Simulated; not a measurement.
# Cu4NiSn2S7, a composed functional: a self-consistent calculation at fixed positions

Program: an electronic-structure code (development build), plane waves with its own PAW datasets. The cell is a known structure type with other elements put in, at an estimated volume. It was generated, and needn't be a real material.

## Input

Lengths are in Å, energies in eV and positions fractional. Keys for the starting density, mixing and convergence are left out.

```yaml
crystal:
  lattice:
    - [0.0, 5.514754, 0.0]
    - [5.994816, -2.757377, 0.0]
    - [1.284866, 0.0, -8.37709]
  atoms:
    - { symbol: Cu, position: [0.716, 0.42, 0.8605] }
    - { symbol: Cu, position: [0.296, 0.58, 0.1395] }
    - { symbol: Ni, position: [0.0, 0.0, 0.0] }
    - { symbol: Cu, position: [0.1599, 0.2818, 0.564] }
    - { symbol: Cu, position: [0.8781, 0.7182, 0.436] }
    - { symbol: Sn, position: [0.4205, 0.851, 0.7157] }
    - { symbol: Sn, position: [0.5695, 0.149, 0.2843] }
    - { symbol: S, position: [0.0621, 0.5722, 0.6503] }
    - { symbol: S, position: [0.4899, 0.4278, 0.3497] }
    - { symbol: S, position: [0.3257, 0.1254, 0.7826] }
    - { symbol: S, position: [0.2003, 0.8746, 0.2174] }
    - { symbol: S, position: [0.605, 0.724, 0.9107] }
    - { symbol: S, position: [0.881, 0.276, 0.0893] }
    - { symbol: S, position: [0.721, 0.0, 0.5] }
kpoints:
  mp_grid: { grid: [4, 3, 2], shift: [0.0, 0.0, 0.0] }
magnetization:
  spin_polarized: false
scf:
  occupations: { method: fermi_dirac }
  lower_state_search: "off"
hamiltonian:
  pseudopotentials: { kind: paw }
  xc: { exchange: r2scan, correlation: pbesol }
total_charge: 1
basis:
  ecutwfc: 500
```

## Result

- Free energy: -50859.9705 eV per cell, -3632.8550 eV per atom (its zero depends on the PAW datasets)
- Energy extrapolated to zero smearing: -50859.8078 eV per cell
- Valence electrons: 163
- k-points at the start of the run: 14
- Spin: not polarised

Electrons near each atom are the smooth valence density's integral over a sphere (radii in Å: Cu 1.40, Ni 1.38, Sn 1.40, S 1.32). The spheres may overlap, only waves up to 11 Å⁻¹ are summed, and the values aren't ionic charges.

| Atom | Electrons |
|---|---|
| Cu 1 | 18.42 |
| Cu 2 | 18.42 |
| Ni 3 | 17.35 |
| Cu 4 | 18.44 |
| Cu 5 | 18.44 |
| Sn 6 | 12.90 |
| Sn 7 | 12.90 |
| S 8 | 5.57 |
| S 9 | 5.57 |
| S 10 | 5.54 |
| S 11 | 5.54 |
| S 12 | 5.56 |
| S 13 | 5.56 |
| S 14 | 5.64 |

Long-wave Fourier components of the smooth valence density, as its integral over the cell times exp(-iG·r), in electrons:

| h k l | d, Å | Re | Im |
|---|---|---|---|
| 0 0 1 | 8.377 | 1.18 | 0.00 |
| 0 1 0 | 5.926 | -5.97 | 0.00 |
| 0 1 1 | 5.226 | 7.29 | 0.00 |
| 1 0 0 | 5.000 | 7.29 | -2.96 |
| 1 -1 0 | 5.000 | 7.29 | -2.96 |
| 0 1 -1 | 4.525 | -6.26 | 0.00 |
| 1 0 1 | 4.420 | -8.93 | 2.70 |
| 1 -1 -1 | 4.420 | -8.93 | 2.70 |
| 0 0 2 | 4.189 | 11.3 | 0.00 |
| 1 0 -1 | 4.177 | 0.29 | 2.59 |
| 1 -1 1 | 4.177 | 0.29 | 2.59 |
| 0 1 2 | 3.695 | 3.39 | 0.00 |
| 1 0 2 | 3.317 | -7.11 | 1.40 |
| 1 -1 -2 | 3.317 | -7.11 | 1.40 |

This state isn't known to be the ground state.
